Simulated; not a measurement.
# Cu4Ge4Ce4, PBE +U: a self-consistent calculation at fixed positions

Program: an electronic-structure code (development build), plane waves with its own PAW datasets. The cell matches entry 1533361 of the Crystallography Open Database, at 1.013 times its volume per atom.

## Input

Lengths are in Å, energies in eV and positions fractional. Keys for the starting density, mixing and convergence are left out.

```yaml
crystal:
  lattice:
    - [2.16020678, 3.74158661, 0.0]
    - [-2.16020678, 3.74158661, 7.95289517]
    - [4.32041356, 0.0, 7.95289517]
  atoms:
    - { symbol: Cu, position: [0.375, 0.2917, 0.9583], spin: 1.0 }
    - { symbol: Cu, position: [0.875, 0.7917, 0.4583], spin: 1.0 }
    - { symbol: Cu, position: [0.12495, 0.20835, 0.54165], spin: 1.0 }
    - { symbol: Cu, position: [0.62495, 0.70835, 0.04165], spin: 1.0 }
    - { symbol: Ge, position: [0.125, 0.5417, 0.2083], spin: 0.0 }
    - { symbol: Ge, position: [0.625, 0.0417, 0.7083], spin: 0.0 }
    - { symbol: Ge, position: [0.37495, 0.95835, 0.29165], spin: 0.0 }
    - { symbol: Ge, position: [0.87495, 0.45835, 0.79165], spin: 0.0 }
    - { symbol: Ce, position: [0.0, 0.0, 0.0], spin: 1.0 }
    - { symbol: Ce, position: [0.5, 0.5, 0.5], spin: 1.0 }
    - { symbol: Ce, position: [0.25, 0.75, 0.75], spin: 1.0 }
    - { symbol: Ce, position: [0.75, 0.25, 0.25], spin: 1.0 }
kpoints:
  mp_grid: { grid: [4, 3, 3], shift: [0.5, 0.0, 0.0] }
magnetization:
  spin_polarized: true
scf:
  occupations: { method: fermi_dirac }
hamiltonian:
  pseudopotentials: { kind: paw }
  xc: pbe
  hubbard:
    projectors: all-electron-ortho-atomic
    sites:
      - { species: Ce, l: f, u_eff: 3.23 }
      - { species: Cu, l: d, u_eff: 3.55 }
basis:
  ecutwfc: 420
```

## Result

- Free energy: -69986.3977 eV per cell, -5832.1998 eV per atom (its zero depends on the PAW datasets)
- Energy extrapolated to zero smearing: -69986.3406 eV per cell
- Valence electrons: 180
- k-points at the start of the run: 18
- Spin: collinear
- Total spin moment of the cell: about 4.2 μB

Electrons near each atom are the smooth valence density's integral over a sphere (radii in Å: Cu 1.40, Ge 1.40, Ce 1.40). The spheres may overlap, only waves up to 11 Å⁻¹ are summed, and the values aren't ionic charges. The spin moments are the program's own, from other spheres that don't overlap.

| Atom | Electrons | Spin moment, μB |
|---|---|---|
| Cu 1 | 18.64 | 0.00 |
| Cu 2 | 18.64 | 0.00 |
| Cu 3 | 18.64 | 0.00 |
| Cu 4 | 18.64 | 0.00 |
| Ge 5 | 13.10 | -0.01 |
| Ge 6 | 13.10 | -0.01 |
| Ge 7 | 13.10 | -0.01 |
| Ge 8 | 13.10 | -0.01 |
| Ce 9 | 9.38 | 1.00 |
| Ce 10 | 9.38 | 1.00 |
| Ce 11 | 9.38 | 1.00 |
| Ce 12 | 9.38 | 1.00 |

Long-wave Fourier components of the smooth valence density, as its integral over the cell times exp(-iG·r), in electrons:

| h k l | d, Å | Re | Im |
|---|---|---|---|
| 0 2 2 | 3.976 | -82.8 | 0.00 |
| 0 1 -1 | 3.742 | -28.7 | 0.02 |
| 1 0 1 | 3.742 | -28.7 | -0.02 |
| 1 1 0 | 3.742 | -28.6 | 0.00 |
| 0 0 2 | 3.386 | 17.2 | 0.01 |
| 0 2 0 | 3.386 | -17.2 | 0.01 |
| 1 1 2 | 3.386 | -17.2 | -0.01 |
| 1 -1 0 | 3.386 | 17.2 | 0.01 |
| 1 0 -1 | 3.386 | -17.2 | 0.00 |
| 1 2 1 | 3.386 | 17.2 | 0.00 |
| 0 1 3 | 2.725 | 61.3 | 0.01 |
| 0 3 1 | 2.725 | 61.3 | -0.01 |
| 1 2 3 | 2.725 | 61.4 | 0.01 |
| 1 -2 -1 | 2.725 | 61.3 | 0.01 |

This state isn't known to be the ground state. An open f shell has many self-consistent states, and a run often ends in a higher one.
